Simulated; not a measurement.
# RhLiO2, HSE06: a self-consistent calculation at fixed positions

Program: an electronic-structure code (development build), plane waves with its own PAW datasets. The cell is strained, with displaced atoms. It was generated, and needn't be a real material.

## Input

Lengths are in Å, energies in eV and positions fractional. Keys for the starting density, mixing and convergence are left out.

```yaml
crystal:
  lattice:
    - [3.072149, -0.011074, -0.015943]
    - [-1.545665, 2.650584, -0.000616]
    - [-1.564434, 0.871568, 4.856475]
  atoms:
    - { symbol: Rh, position: [0.996508, 0.988055, 0.013436], spin: 1.0 }
    - { symbol: Li, position: [0.564161, 0.515857, 0.520595] }
    - { symbol: O, position: [0.265923, 0.779549, 0.757312] }
    - { symbol: O, position: [0.72321, 0.30453, 0.25524] }
kpoints:
  mp_grid: { grid: [4, 4, 2], shift: [0, 0, 0] }
magnetization:
  spin_polarized: true
scf:
  occupations: { method: fermi_dirac }
hamiltonian:
  pseudopotentials: { kind: paw }
  xc: hse06
basis:
  ecutwfc: 420
```

## Result

The hybrid ran on the mesh above. Its free energy and density were then corrected to a 7×7×4 mesh, by adding the change that a PBE run showed between the two meshes.

- Free energy: -7743.7600 eV per cell, -1935.9400 eV per atom (its zero depends on the PAW datasets)
- Valence electrons: 32
- k-points at the start of the run: 20
- Spin: collinear, with every site's spin moment under 0.01 μB

Electrons near each atom are the smooth valence density's integral over a sphere (radii in Å: Rh 1.40, Li 1.40, O 0.95). The spheres may overlap, only waves up to 11 Å⁻¹ are summed, and the values aren't ionic charges.

| Atom | Electrons |
|---|---|
| Rh 1 | 16.33 |
| Li 2 | 3.34 |
| O 3 | 5.65 |
| O 4 | 5.68 |

Long-wave Fourier components of the smooth valence density, as the integral over the cell of the density times exp(-iG·r), in electrons:

| h k l | d, Å | Re | Im |
|---|---|---|---|
| 0 0 1 | 4.851 | 11.5 | -0.85 |
| 1 -1 -1 | 2.624 | 9.24 | 1.18 |
| 0 1 0 | 2.605 | 6.96 | 1.00 |
| 1 0 0 | 2.600 | 6.66 | 0.86 |
| 1 0 -1 | 2.498 | 2.84 | -0.09 |
| 1 -1 0 | 2.498 | 3.25 | -3.26 |
| 0 1 1 | 2.481 | 3.17 | 1.87 |
| 0 0 2 | 2.425 | 2.65 | -1.30 |
| 1 -1 -2 | 2.156 | 15.0 | 3.14 |
| 0 1 -1 | 2.146 | 15.2 | -0.23 |
| 1 0 1 | 2.129 | 15.0 | -1.28 |
| 1 0 -2 | 1.971 | 5.78 | 1.56 |
| 1 -1 1 | 1.960 | 3.91 | -0.58 |
| 0 1 2 | 1.951 | 5.47 | -0.22 |

This state isn't known to be the ground state.
